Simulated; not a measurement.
# C6Sc2Cd6, r2SCAN: a self-consistent calculation at fixed positions

Program: an electronic-structure code (development build), plane waves with its own PAW datasets. The cell is a known structure type with other elements put in, at an estimated volume. It was generated, and needn't be a real material.

## Input

Lengths are in Å, energies in eV and positions fractional. Keys for the starting density, mixing and convergence are left out.

```yaml
crystal:
  lattice:
    - [3.735321, 0.0, 0.0]
    - [-1.867661, 3.234889, 0.0]
    - [0.0, 0.0, 18.67772]
  atoms:
    - { symbol: C, position: [0.3333, 0.6667, 0.25] }
    - { symbol: C, position: [0.6666, 0.3333, 0.75] }
    - { symbol: C, position: [0.3333, 0.6667, 0.5876] }
    - { symbol: C, position: [0.6666, 0.3333, 0.0876] }
    - { symbol: C, position: [0.3333, 0.6667, 0.9124] }
    - { symbol: C, position: [0.6667, 0.3334, 0.4124] }
    - { symbol: Sc, position: [0.0, 0.0, 0.0] }
    - { symbol: Sc, position: [0.0, 0.0, 0.5] }
    - { symbol: Cd, position: [0.3333, 0.6667, 0.1293] }
    - { symbol: Cd, position: [0.6666, 0.3333, 0.6293] }
    - { symbol: Cd, position: [0.3333, 0.6667, 0.3707] }
    - { symbol: Cd, position: [0.6667, 0.3334, 0.8707] }
    - { symbol: Cd, position: [0.3333, 0.6667, 0.75] }
    - { symbol: Cd, position: [0.6666, 0.3333, 0.25] }
kpoints:
  mp_grid: { grid: [6, 6, 1], shift: [0.0, 0.0, 0.0] }
magnetization:
  spin_polarized: false
scf:
  occupations: { method: cold, width: 0.0269 }
  lower_state_search: "off"
hamiltonian:
  pseudopotentials: { kind: paw }
  xc: r2scan
basis:
  ecutwfc: 500
```

## Result

- Free energy: -55385.0827 eV per cell, -3956.0773 eV per atom (its zero depends on the PAW datasets)
- Energy extrapolated to zero smearing: -55385.0805 eV per cell
- Valence electrons: 166
- k-points at the start of the run: 20
- Spin: not polarised

Electrons near each atom are the smooth valence density's integral over a sphere (radii in Å: C 1.06, Sc 1.40, Cd 1.40). The spheres may overlap, only waves up to 11 Å⁻¹ are summed, and the values aren't ionic charges.

| Atom | Electrons |
|---|---|
| C 1 | 3.69 |
| C 2 | 3.69 |
| C 3 | 3.47 |
| C 4 | 3.47 |
| C 5 | 3.47 |
| C 6 | 3.47 |
| Sc 7 | 9.26 |
| Sc 8 | 9.26 |
| Cd 9 | 18.98 |
| Cd 10 | 18.98 |
| Cd 11 | 18.98 |
| Cd 12 | 18.98 |
| Cd 13 | 19.05 |
| Cd 14 | 19.05 |

Long-wave Fourier components of the smooth valence density, as its integral over the cell times exp(-iG·r), in electrons:

| h k l | d, Å | Re | Im |
|---|---|---|---|
| 0 0 2 | 9.339 | -22.5 | 0.00 |
| 0 0 4 | 4.669 | -17.5 | 0.00 |
| 0 1 0 | 3.235 | -36.8 | 0.01 |
| 1 -1 0 | 3.235 | -36.8 | -0.02 |
| 1 0 0 | 3.235 | -36.8 | -0.01 |
| 0 1 1 | 3.187 | 10.8 | 0.00 |
| 0 1 -1 | 3.187 | -10.8 | 0.01 |
| 1 -1 1 | 3.187 | 10.8 | 0.00 |
| 1 -1 -1 | 3.187 | -10.8 | 0.00 |
| 1 0 1 | 3.187 | -10.8 | 0.00 |
| 1 0 -1 | 3.187 | 10.8 | 0.00 |
| 0 0 6 | 3.113 | -20.5 | 0.00 |
| 0 1 2 | 3.057 | 27.9 | -0.01 |
| 0 1 -2 | 3.057 | 27.9 | 0.01 |

This state isn't known to be the ground state.
